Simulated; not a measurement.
# Al4I2La4, PBE: a self-consistent calculation at fixed positions

Program: an electronic-structure code (development build), plane waves with its own PAW datasets. The cell is strained, with displaced atoms. It was generated, and needn't be a real material.

## Input

Lengths are in Å, energies in eV and positions fractional. Keys for the starting density, mixing and convergence are left out.

```yaml
crystal:
  lattice:
    - [4.418142, -0.099725, 0.014017]
    - [-2.295436, 3.815597, -0.017138]
    - [0.056447, -0.047101, 16.89978]
  atoms:
    - { symbol: Al, position: [0.64981, 0.300235, 0.006149] }
    - { symbol: Al, position: [0.328185, 0.670188, 0.50382] }
    - { symbol: Al, position: [0.633135, 0.336936, 0.49822] }
    - { symbol: Al, position: [0.313347, 0.667924, 0.987082] }
    - { symbol: I, position: [0.339191, 0.673869, 0.253458] }
    - { symbol: I, position: [0.64923, 0.343318, 0.754508] }
    - { symbol: La, position: [0.024157, 0.009812, 0.116837] }
    - { symbol: La, position: [0.9785, 0.991911, 0.622566] }
    - { symbol: La, position: [0.056433, 0.050951, 0.379163] }
    - { symbol: La, position: [0.01025, 0.986105, 0.878929] }
kpoints:
  mp_grid: { grid: [5, 5, 1], shift: [0.5, 0.5, 0.0] }
magnetization:
  spin_polarized: false
scf:
  occupations: { method: fermi_dirac }
  lower_state_search: "off"
hamiltonian:
  pseudopotentials: { kind: paw }
  xc: pbe
basis:
  ecutwfc: 420
```

## Result

- Free energy: -42183.4825 eV per cell, -4218.3483 eV per atom (its zero depends on the PAW datasets)
- Energy extrapolated to zero smearing: -42183.4027 eV per cell
- Valence electrons: 90
- k-points at the start of the run: 13
- Spin: not polarised

Electrons near each atom are the smooth valence density's integral over a sphere (radii in Å: Al 1.40, I 1.40, La 1.40). The spheres may overlap, only waves up to 11 Å⁻¹ are summed, and the values aren't ionic charges.

| Atom | Electrons |
|---|---|
| Al 1 | 2.31 |
| Al 2 | 2.27 |
| Al 3 | 2.29 |
| Al 4 | 2.30 |
| I 5 | 15.16 |
| I 6 | 15.18 |
| La 7 | 8.23 |
| La 8 | 8.23 |
| La 9 | 8.25 |
| La 10 | 8.27 |

Long-wave Fourier components of the smooth valence density, as the integral over the cell of the density times exp(-iG·r), in electrons:

| h k l | d, Å | Re | Im |
|---|---|---|---|
| 0 0 1 | 16.899 | 0.35 | 0.45 |
| 0 0 2 | 8.450 | -18.9 | 1.77 |
| 0 0 3 | 5.633 | 0.29 | -0.21 |
| 0 0 4 | 4.225 | 5.58 | -2.82 |
| 1 -1 0 | 3.886 | 10.0 | -2.24 |
| 1 -1 1 | 3.794 | 20.9 | 0.43 |
| 1 -1 -1 | 3.780 | -21.5 | -3.67 |
| 0 1 0 | 3.763 | 7.62 | -0.73 |
| 1 0 0 | 3.734 | 5.72 | -3.15 |
| 0 1 -1 | 3.677 | -17.7 | 1.32 |
| 0 1 1 | 3.669 | 18.6 | -0.28 |
| 1 0 1 | 3.649 | -20.8 | 0.14 |
| 1 0 -1 | 3.644 | 21.7 | 0.85 |
| 1 -1 2 | 3.541 | 10.0 | 0.15 |

This state isn't known to be the ground state.
